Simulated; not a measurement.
# SnTl2C2Se6S, r2SCAN: a self-consistent calculation at fixed positions

Program: an electronic-structure code (development build), plane waves with its own PAW datasets. The cell is a crystal's, with a point defect. It was generated, and needn't be a real material.

## Input

Lengths are in Å, energies in eV and positions fractional. Keys for the starting density, mixing and convergence are left out.

```yaml
crystal:
  lattice:
    - [6.743042, -0.00869, -0.062871]
    - [-3.379047, 5.851696, 0.059015]
    - [-0.067427, 0.034153, 7.166904]
  atoms:
    - { symbol: Sn, position: [0.989242, 0.968306, 0.982576] }
    - { symbol: Tl, position: [0.328272, 0.659926, 0.401144] }
    - { symbol: Tl, position: [0.703515, 0.353578, 0.611478] }
    - { symbol: C, position: [0.347787, 0.681494, 0.936466] }
    - { symbol: C, position: [0.661676, 0.342886, 0.07771] }
    - { symbol: Se, position: [0.20206, 0.336406, 0.754495] }
    - { symbol: Se, position: [0.668153, 0.899929, 0.75019] }
    - { symbol: Se, position: [0.109927, 0.793381, 0.748127] }
    - { symbol: Se, position: [0.818724, 0.665746, 0.234373] }
    - { symbol: Se, position: [0.360308, 0.163638, 0.241054] }
    - { symbol: Se, position: [0.851296, 0.184104, 0.236389] }
    - { symbol: S, position: [0.975327, 0.454267, 0.915566] }
kpoints:
  mp_grid: { grid: [3, 3, 3], shift: [0.5, 0.0, 0.5] }
magnetization:
  spin_polarized: false
scf:
  occupations: { method: fermi_dirac }
  lower_state_search: "off"
hamiltonian:
  pseudopotentials: { kind: paw }
  xc: r2scan
basis:
  ecutwfc: 500
```

## Result

- Free energy: -63224.6272 eV per cell, -5268.7189 eV per atom (its zero depends on the PAW datasets)
- Energy extrapolated to zero smearing: -63224.5950 eV per cell
- Valence electrons: 150
- k-points at the start of the run: 14
- Spin: not polarised

Electrons near each atom are the smooth valence density's integral over a sphere (radii in Å: Sn 1.40, Tl 1.40, C 1.06, Se 1.40, S 1.32). The spheres may overlap, only waves up to 11 Å⁻¹ are summed, and the values aren't ionic charges.

| Atom | Electrons |
|---|---|
| Sn 1 | 12.37 |
| Tl 2 | 11.15 |
| Tl 3 | 11.23 |
| C 4 | 3.15 |
| C 5 | 3.36 |
| Se 6 | 14.98 |
| Se 7 | 14.99 |
| Se 8 | 15.12 |
| Se 9 | 15.02 |
| Se 10 | 14.93 |
| Se 11 | 14.89 |
| S 12 | 5.39 |

Long-wave Fourier components of the smooth valence density, as its integral over the cell times exp(-iG·r), in electrons:

| h k l | d, Å | Re | Im |
|---|---|---|---|
| 0 0 1 | 7.166 | 9.10 | 4.32 |
| 0 1 0 | 5.847 | 5.36 | -1.31 |
| 1 -1 0 | 5.847 | 3.34 | -1.31 |
| 1 0 0 | 5.835 | 17.8 | 5.73 |
| 1 -1 -1 | 4.577 | 28.8 | -0.01 |
| 0 1 1 | 4.551 | -0.65 | 0.31 |
| 1 0 -1 | 4.550 | 4.61 | -4.41 |
| 0 1 -1 | 4.510 | 26.4 | -1.11 |
| 1 0 1 | 4.499 | 30.0 | 9.04 |
| 1 -1 1 | 4.484 | -2.26 | -4.27 |
| 0 0 2 | 3.583 | -53.7 | -1.18 |
| 1 -2 0 | 3.378 | 4.41 | 4.09 |
| 1 1 0 | 3.371 | 1.42 | 10.7 |
| 2 -1 0 | 3.371 | 4.08 | -9.92 |

This state isn't known to be the ground state.
